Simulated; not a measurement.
# Ir5Ce, r2SCAN: a self-consistent calculation at fixed positions

Program: an electronic-structure code (development build), plane waves with its own PAW datasets. The cell is a slab in vacuum. It was generated, and needn't be a real material.

## Input

Lengths are in Å, energies in eV and positions fractional. Keys for the starting density, mixing and convergence are left out.

```yaml
crystal:
  lattice:
    - [5.358629, 0.0, 0.0]
    - [-2.532909, -4.615882, 0.0]
    - [0.0, 0.0, 19.37181483]
  atoms:
    - { symbol: Ir, position: [0.688703, 0.353448, 0.56121819] }
    - { symbol: Ir, position: [0.31449, 0.648519, 0.55731477] }
    - { symbol: Ce, position: [0.0094, 0.000459, 0.55851508] }
    - { symbol: Ir, position: [0.988549, 0.49884, 0.43878181] }
    - { symbol: Ir, position: [0.447078, 0.467422, 0.44407469] }
    - { symbol: Ir, position: [0.515504, 0.98999, 0.44731606] }
kpoints:
  mp_grid: { grid: [4, 4, 1], shift: [0.0, 0.0, 0.0] }
magnetization:
  spin_polarized: false
scf:
  occupations: { method: fermi_dirac }
  lower_state_search: standard
hamiltonian:
  pseudopotentials: { kind: paw }
  xc: r2scan
efield:
  axis: 3
  dipole_correction: true
basis:
  ecutwfc: 500
```

## Result

- Free energy: -66326.7611 eV per cell, -11054.4602 eV per atom (its zero depends on the PAW datasets)
- Energy extrapolated to zero smearing: -66326.5775 eV per cell
- Valence electrons: 97
- k-points at the start of the run: 10
- Spin: not polarised

Electrons near each atom are the smooth valence density's integral over a sphere (radii in Å: Ir 1.40, Ce 1.40). The spheres may overlap, only waves up to 11 Å⁻¹ are summed, and the values aren't ionic charges.

| Atom | Electrons |
|---|---|
| Ir 1 | 15.75 |
| Ir 2 | 15.83 |
| Ce 3 | 9.24 |
| Ir 4 | 15.80 |
| Ir 5 | 15.88 |
| Ir 6 | 15.84 |

Long-wave Fourier components of the smooth valence density, as the integral over the cell of the density times exp(-iG·r), in electrons:

| h k l | d, Å | Re | Im |
|---|---|---|---|
| 0 0 1 | 19.372 | -89.2 | -1.15 |
| 0 0 2 | 9.686 | 68.1 | 2.46 |
| 0 0 3 | 6.457 | -39.2 | -3.85 |
| 0 0 4 | 4.843 | 9.21 | 5.04 |
| 1 0 0 | 4.698 | -15.4 | -2.45 |
| 0 1 0 | 4.616 | -21.6 | -1.88 |
| 1 -1 0 | 4.570 | -19.3 | 2.59 |
| 1 0 1 | 4.566 | 13.7 | 4.87 |
| 1 0 -1 | 4.566 | 15.4 | -0.10 |
| 0 1 1 | 4.490 | 19.3 | 3.45 |
| 0 1 -1 | 4.490 | 20.2 | -0.15 |
| 1 -1 1 | 4.448 | 19.1 | -0.28 |
| 1 -1 -1 | 4.448 | 16.4 | -4.79 |
| 1 0 2 | 4.227 | -10.5 | -6.80 |

This state isn't known to be the ground state. Spin polarisation was switched off, and a magnetic state may lie much lower.
